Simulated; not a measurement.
# CrCaF6, LDA with spin-orbit coupling: a self-consistent calculation at fixed positions

Program: an electronic-structure code (development build), plane waves with its own PAW datasets. The cell is strained, with displaced atoms. It was generated, and needn't be a real material.

## Input

Lengths are in Å, energies in eV and positions fractional. Keys for the starting density, mixing and convergence are left out.

```yaml
crystal:
  lattice:
    - [2.653618, 4.475236, 0.038995]
    - [-2.637156, 4.465732, 0.006792]
    - [0.022984, -2.956951, 4.542597]
  atoms:
    - { symbol: Cr, position: [0.012927, 0.00146, 0.003004] }
    - { symbol: Ca, position: [0.517649, 0.478413, 0.503725] }
    - { symbol: F, position: [0.216901, 0.6338, 0.779585] }
    - { symbol: F, position: [0.903833, 0.229968, 0.769939] }
    - { symbol: F, position: [0.629817, 0.926249, 0.789766] }
    - { symbol: F, position: [0.773036, 0.358675, 0.232174] }
    - { symbol: F, position: [0.066145, 0.784838, 0.222538] }
    - { symbol: F, position: [0.39975, 0.077274, 0.24643] }
kpoints:
  mp_grid: { grid: [4, 4, 4], shift: [0.0, 0.0, 0.5] }
magnetization:
  noncollinear: true
  spin_orbit: true
scf:
  occupations: { method: fermi_dirac }
hamiltonian:
  pseudopotentials: { kind: paw_fr }
  xc: lda
total_charge: -1
basis:
  ecutwfc: 420
```

## Result

- Free energy: -9859.8253 eV per cell, -1232.4782 eV per atom (its zero depends on the PAW datasets)
- Energy extrapolated to zero smearing: -9859.6251 eV per cell
- Valence electrons: 67
- k-points at the start of the run: 32
- Spin: spinor wavefunctions, with every site's spin moment under 0.01 μB

Electrons near each atom are the smooth valence density's integral over a sphere (radii in Å: Cr 1.40, Ca 1.40, F 0.96). The spheres may overlap, only waves up to 11 Å⁻¹ are summed, and the values aren't ionic charges.

| Atom | Electrons |
|---|---|
| Cr 1 | 14.92 |
| Ca 2 | 8.87 |
| F 3 | 6.75 |
| F 4 | 6.76 |
| F 5 | 6.72 |
| F 6 | 6.75 |
| F 7 | 6.73 |
| F 8 | 6.73 |

Long-wave Fourier components of the smooth valence density, as its integral over the cell times exp(-iG·r), in electrons:

| h k l | d, Å | Re | Im |
|---|---|---|---|
| 0 0 1 | 4.557 | 9.44 | -0.28 |
| 1 0 0 | 4.346 | 7.66 | 1.91 |
| 0 1 0 | 4.307 | 9.19 | -1.48 |
| 1 1 -1 | 4.236 | 7.54 | -0.29 |
| 0 1 -1 | 3.795 | 20.4 | 3.16 |
| 1 0 -1 | 3.766 | 19.6 | -1.34 |
| 1 1 0 | 3.759 | 20.6 | 1.24 |
| 1 0 1 | 2.756 | 13.0 | -0.45 |
| 0 1 1 | 2.725 | 12.0 | 0.66 |
| 1 1 -2 | 2.702 | 11.5 | 0.68 |
| 1 -1 0 | 2.645 | -2.39 | -2.11 |
| 2 1 -1 | 2.600 | 0.06 | -1.68 |
| 1 2 -1 | 2.593 | -0.42 | 0.24 |
| 0 1 -2 | 2.349 | 0.28 | -0.87 |

A later search on this cell and these settings reached a lower state, so the state above isn't the ground state.
